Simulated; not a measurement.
# C4Ta4N4, r2SCAN: a self-consistent calculation at fixed positions

Program: an electronic-structure code (development build), plane waves with its own PAW datasets. The cell is a known structure type with other elements put in, then strained and with its atoms displaced. It was generated, and needn't be a real material.

## Input

Lengths are in Å, energies in eV and positions fractional. Keys for the starting density, mixing and convergence are left out.

```yaml
crystal:
  lattice:
    - [5.045938, 0.07701, -0.086171]
    - [0.078079, 5.075353, 0.020994]
    - [-0.963326, 0.007962, 5.021416]
  atoms:
    - { symbol: C, position: [0.058399, 0.334564, 0.358312] }
    - { symbol: C, position: [0.94569, 0.80795, 0.175142] }
    - { symbol: C, position: [0.933083, 0.680087, 0.679359] }
    - { symbol: C, position: [0.060924, 0.159391, 0.835649] }
    - { symbol: Ta, position: [0.294783, 0.025528, 0.213458] }
    - { symbol: Ta, position: [0.726789, 0.54915, 0.292318] }
    - { symbol: Ta, position: [0.689676, 0.955916, 0.80506] }
    - { symbol: Ta, position: [0.319563, 0.44666, 0.73976] }
    - { symbol: "N", position: [0.459762, 0.748513, 0.476551] }
    - { symbol: "N", position: [0.574845, 0.222139, 0.019604] }
    - { symbol: "N", position: [0.577505, 0.243872, 0.512759] }
    - { symbol: "N", position: [0.443584, 0.746629, 0.985537] }
kpoints:
  mp_grid: { grid: [4, 4, 4], shift: [0.5, 0.5, 0.5] }
magnetization:
  spin_polarized: false
scf:
  occupations: { method: fermi_dirac }
  lower_state_search: "off"
hamiltonian:
  pseudopotentials: { kind: paw }
  xc: r2scan
basis:
  ecutwfc: 500
```

## Result

- Free energy: -42317.4295 eV per cell, -3526.4525 eV per atom (its zero depends on the PAW datasets)
- Energy extrapolated to zero smearing: -42317.3300 eV per cell
- Valence electrons: 88
- k-points at the start of the run: 32
- Spin: not polarised

Electrons near each atom are the smooth valence density's integral over a sphere (radii in Å: C 1.06, Ta 1.40, N 1.02). The spheres may overlap, only waves up to 11 Å⁻¹ are summed, and the values aren't ionic charges.

| Atom | Electrons |
|---|---|
| C 1 | 3.82 |
| C 2 | 3.94 |
| C 3 | 3.71 |
| C 4 | 3.72 |
| Ta 5 | 11.90 |
| Ta 6 | 12.21 |
| Ta 7 | 12.26 |
| Ta 8 | 11.81 |
| N 9 | 5.13 |
| N 10 | 5.22 |
| N 11 | 5.03 |
| N 12 | 5.24 |

Long-wave Fourier components of the smooth valence density, as its integral over the cell times exp(-iG·r), in electrons:

| h k l | d, Å | Re | Im |
|---|---|---|---|
| 0 1 0 | 5.073 | 1.21 | 1.42 |
| 0 0 1 | 5.004 | 2.03 | -0.20 |
| 1 0 0 | 4.938 | -15.6 | 2.02 |
| 1 0 -1 | 3.942 | -1.60 | 1.22 |
| 1 1 0 | 3.596 | -7.01 | -0.78 |
| 0 1 1 | 3.579 | 11.8 | 0.30 |
| 0 1 -1 | 3.546 | 7.87 | 0.72 |
| 1 -1 0 | 3.483 | 3.99 | -0.89 |
| 1 0 1 | 3.201 | -0.60 | -3.26 |
| 1 1 -1 | 3.141 | 23.4 | 1.42 |
| 1 -1 -1 | 3.086 | 22.2 | -1.06 |
| 1 1 1 | 2.740 | -19.4 | 2.62 |
| 1 -1 1 | 2.676 | -18.9 | 3.62 |
| 0 2 0 | 2.537 | 1.66 | -0.34 |

This state isn't known to be the ground state.
